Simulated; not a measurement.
# Sb2Te2Sc2, PBE with spin-orbit coupling: a self-consistent calculation at fixed positions

Program: an electronic-structure code (development build), plane waves with its own PAW datasets. The cell is a known structure type with other elements put in, at an estimated volume. It was generated, and needn't be a real material.

## Input

Lengths are in Å, energies in eV and positions fractional. Keys for the starting density, mixing and convergence are left out.

```yaml
crystal:
  lattice:
    - [4.237403, 0.0, 0.0]
    - [0.0, 4.237403, 0.0]
    - [0.0, 0.0, 8.886919]
  atoms:
    - { symbol: Sb, position: [0.0, 0.0, 0.0] }
    - { symbol: Sb, position: [0.5, 0.5, 0.0] }
    - { symbol: Te, position: [0.0, 0.5, 0.6289] }
    - { symbol: Te, position: [0.5, 0.0, 0.3711] }
    - { symbol: Sc, position: [0.0, 0.5, 0.2685] }
    - { symbol: Sc, position: [0.5, 0.0, 0.7315] }
kpoints:
  mp_grid: { grid: [4, 4, 2], shift: [0.0, 0.0, 0.5] }
magnetization:
  noncollinear: true
  spin_orbit: true
scf:
  occupations: { method: methfessel_paxton, width: 0.2047 }
hamiltonian:
  pseudopotentials: { kind: paw_fr }
  xc: pbe
basis:
  ecutwfc: 420
```

## Result

- Free energy: -31216.0006 eV per cell, -5202.6668 eV per atom (its zero depends on the PAW datasets)
- Energy extrapolated to zero smearing: -31216.0011 eV per cell
- Valence electrons: 84
- k-points at the start of the run: 6
- Spin: spinor wavefunctions, with every site's spin moment under 0.01 μB

Electrons near each atom are the smooth valence density's integral over a sphere (radii in Å: Sb 1.40, Te 1.40, Sc 1.40). The spheres may overlap, only waves up to 11 Å⁻¹ are summed, and the values aren't ionic charges.

| Atom | Electrons |
|---|---|
| Sb 1 | 13.15 |
| Sb 2 | 13.15 |
| Te 3 | 14.13 |
| Te 4 | 14.13 |
| Sc 5 | 9.35 |
| Sc 6 | 9.35 |

Long-wave Fourier components of the smooth valence density, as its integral over the cell times exp(-iG·r), in electrons:

| h k l | d, Å | Re | Im |
|---|---|---|---|
| 0 0 1 | 8.887 | 4.92 | 0.00 |
| 0 0 2 | 4.444 | 5.79 | 0.00 |
| 0 1 1 | 3.825 | 0.00 | -1.51 |
| 0 1 -1 | 3.825 | 0.00 | 1.51 |
| 1 0 1 | 3.825 | 0.00 | 1.51 |
| 1 0 -1 | 3.825 | 0.00 | -1.51 |
| 0 1 2 | 3.067 | 0.00 | 16.3 |
| 0 1 -2 | 3.067 | 0.00 | -16.3 |
| 1 0 2 | 3.067 | 0.00 | -16.3 |
| 1 0 -2 | 3.067 | 0.00 | 16.3 |
| 1 1 0 | 2.996 | -13.5 | 0.00 |
| 1 -1 0 | 2.996 | -13.5 | 0.00 |
| 0 0 3 | 2.962 | 35.6 | 0.00 |
| 1 1 1 | 2.839 | 30.6 | 0.00 |

This state isn't known to be the ground state.
